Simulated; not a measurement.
# Ir4Ce2Sn4, LDA: a self-consistent calculation at fixed positions

Program: an electronic-structure code (development build), plane waves with its own PAW datasets. The cell is a slab in vacuum. It was generated, and needn't be a real material.

## Input

Lengths are in Å, energies in eV and positions fractional. Keys for the starting density, mixing and convergence are left out.

```yaml
crystal:
  lattice:
    - [10.230136, 0.0, 0.0]
    - [-0.054002, -4.515645, 0.0]
    - [0.0, 0.0, 19.61304854]
  atoms:
    - { symbol: Ir, position: [0.644742, 0.462607, 0.43354973] }
    - { symbol: Ir, position: [0.356132, 0.987665, 0.56661505] }
    - { symbol: Ce, position: [0.241268, 0.501991, 0.43974191] }
    - { symbol: Ce, position: [0.751089, 0.973147, 0.55555238] }
    - { symbol: Sn, position: [0.49164, 0.010798, 0.43338495] }
    - { symbol: Sn, position: [0.474059, 0.478963, 0.55117623] }
    - { symbol: Ir, position: [0.004925, 0.973379, 0.43436162] }
    - { symbol: Ir, position: [0.007391, 0.505819, 0.54786086] }
    - { symbol: Sn, position: [0.896993, 0.495928, 0.4386262] }
    - { symbol: Sn, position: [0.102281, 0.000151, 0.55234601] }
kpoints:
  mp_grid: { grid: [2, 4, 1], shift: [0.0, 0.5, 0.0] }
magnetization:
  spin_polarized: false
scf:
  occupations: { method: fermi_dirac }
  lower_state_search: "off"
hamiltonian:
  pseudopotentials: { kind: paw }
  xc: lda
efield:
  axis: 3
  dipole_correction: true
basis:
  ecutwfc: 420
```

## Result

- Free energy: -82960.8357 eV per cell, -8296.0836 eV per atom (its zero depends on the PAW datasets)
- Energy extrapolated to zero smearing: -82960.4572 eV per cell
- Valence electrons: 148
- k-points at the start of the run: 4
- Spin: not polarised

Electrons near each atom are the smooth valence density's integral over a sphere (radii in Å: Ir 1.40, Ce 1.40, Sn 1.40). The spheres may overlap, only waves up to 11 Å⁻¹ are summed, and the values aren't ionic charges.

| Atom | Electrons |
|---|---|
| Ir 1 | 15.84 |
| Ir 2 | 15.91 |
| Ce 3 | 9.24 |
| Ce 4 | 9.19 |
| Sn 5 | 12.31 |
| Sn 6 | 12.42 |
| Ir 7 | 16.07 |
| Ir 8 | 16.18 |
| Sn 9 | 12.77 |
| Sn 10 | 12.74 |

Long-wave Fourier components of the smooth valence density, as its integral over the cell times exp(-iG·r), in electrons:

| h k l | d, Å | Re | Im |
|---|---|---|---|
| 0 0 1 | 19.613 | -135 | -4.05 |
| 1 0 0 | 10.229 | 8.01 | -4.03 |
| 0 0 2 | 9.806 | 101 | 6.21 |
| 1 0 1 | 9.070 | 0.94 | 2.53 |
| 1 0 -1 | 9.070 | -16.8 | 4.99 |
| 1 0 2 | 7.079 | -8.18 | -1.10 |
| 1 0 -2 | 7.079 | 23.5 | -4.99 |
| 0 0 3 | 6.538 | -55.1 | -5.40 |
| 1 0 3 | 5.509 | 12.5 | 0.21 |
| 1 0 -3 | 5.509 | -26.6 | 3.95 |
| 2 0 0 | 5.115 | 33.3 | 1.88 |
| 2 0 1 | 4.949 | -35.3 | -3.97 |
| 2 0 -1 | 4.949 | -26.5 | 0.87 |
| 0 0 4 | 4.903 | 8.45 | 1.78 |

This state isn't known to be the ground state.
